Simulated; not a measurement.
# Ho4Zn4, r2SCAN: a self-consistent calculation at fixed positions

Program: an electronic-structure code (development build), plane waves with its own PAW datasets. The cell is strained, with displaced atoms. It was generated, and needn't be a real material.

## Input

Lengths are in Å, energies in eV and positions fractional. Keys for the starting density, mixing and convergence are left out.

```yaml
crystal:
  lattice:
    - [3.676696, 0.036134, -3.571066]
    - [0.010972, 6.783689, -0.061295]
    - [3.649265, -0.025161, 3.543636]
  atoms:
    - { symbol: Ho, position: [0.002851, 0.00032, 0.998721] }
    - { symbol: Ho, position: [0.002587, 0.514331, 0.012544] }
    - { symbol: Ho, position: [0.487987, 0.995659, 0.489937] }
    - { symbol: Ho, position: [0.502239, 0.493975, 0.497518] }
    - { symbol: Zn, position: [0.983189, 0.239641, 0.499898] }
    - { symbol: Zn, position: [0.003005, 0.749687, 0.501455] }
    - { symbol: Zn, position: [0.485475, 0.252507, 0.008794] }
    - { symbol: Zn, position: [0.491501, 0.74579, 0.006808] }
kpoints:
  mp_grid: { grid: [4, 3, 4], shift: [0.5, 0.0, 0.5] }
magnetization:
  spin_polarized: false
scf:
  occupations: { method: fermi_dirac }
  lower_state_search: standard
hamiltonian:
  pseudopotentials: { kind: paw }
  xc: r2scan
basis:
  ecutwfc: 500
```

## Result

- Free energy: -58617.6360 eV per cell, -7327.2045 eV per atom (its zero depends on the PAW datasets)
- Energy extrapolated to zero smearing: -58616.9377 eV per cell
- Valence electrons: 132
- k-points at the start of the run: 24
- Spin: not polarised

Electrons near each atom are the smooth valence density's integral over a sphere (radii in Å: Ho 1.40, Zn 1.40). The spheres may overlap, only waves up to 11 Å⁻¹ are summed, and the values aren't ionic charges.

| Atom | Electrons |
|---|---|
| Ho 1 | 18.96 |
| Ho 2 | 18.96 |
| Ho 3 | 18.96 |
| Ho 4 | 18.96 |
| Zn 5 | 11.28 |
| Zn 6 | 11.31 |
| Zn 7 | 11.28 |
| Zn 8 | 11.31 |

Long-wave Fourier components of the smooth valence density, as its integral over the cell times exp(-iG·r), in electrons:

| h k l | d, Å | Re | Im |
|---|---|---|---|
| 0 1 0 | 6.783 | 0.32 | 1.49 |
| 1 0 0 | 5.123 | 0.04 | -2.30 |
| 0 0 1 | 5.084 | -0.04 | -3.57 |
| 1 1 0 | 4.117 | 2.05 | 0.27 |
| 0 1 -1 | 4.089 | -0.81 | 0.93 |
| 1 -1 0 | 4.059 | 0.21 | -3.01 |
| 0 1 1 | 4.048 | -0.97 | 2.21 |
| 1 0 1 | 3.663 | 23.4 | -0.64 |
| 1 0 -1 | 3.557 | 23.2 | -2.85 |
| 0 2 0 | 3.391 | 22.0 | -2.19 |
| 1 1 1 | 3.227 | -1.53 | 4.11 |
| 1 -1 1 | 3.219 | 1.15 | 2.06 |
| 1 1 -1 | 3.173 | -1.63 | 0.30 |
| 1 -1 -1 | 3.127 | 1.44 | -1.62 |

This state isn't known to be the ground state.
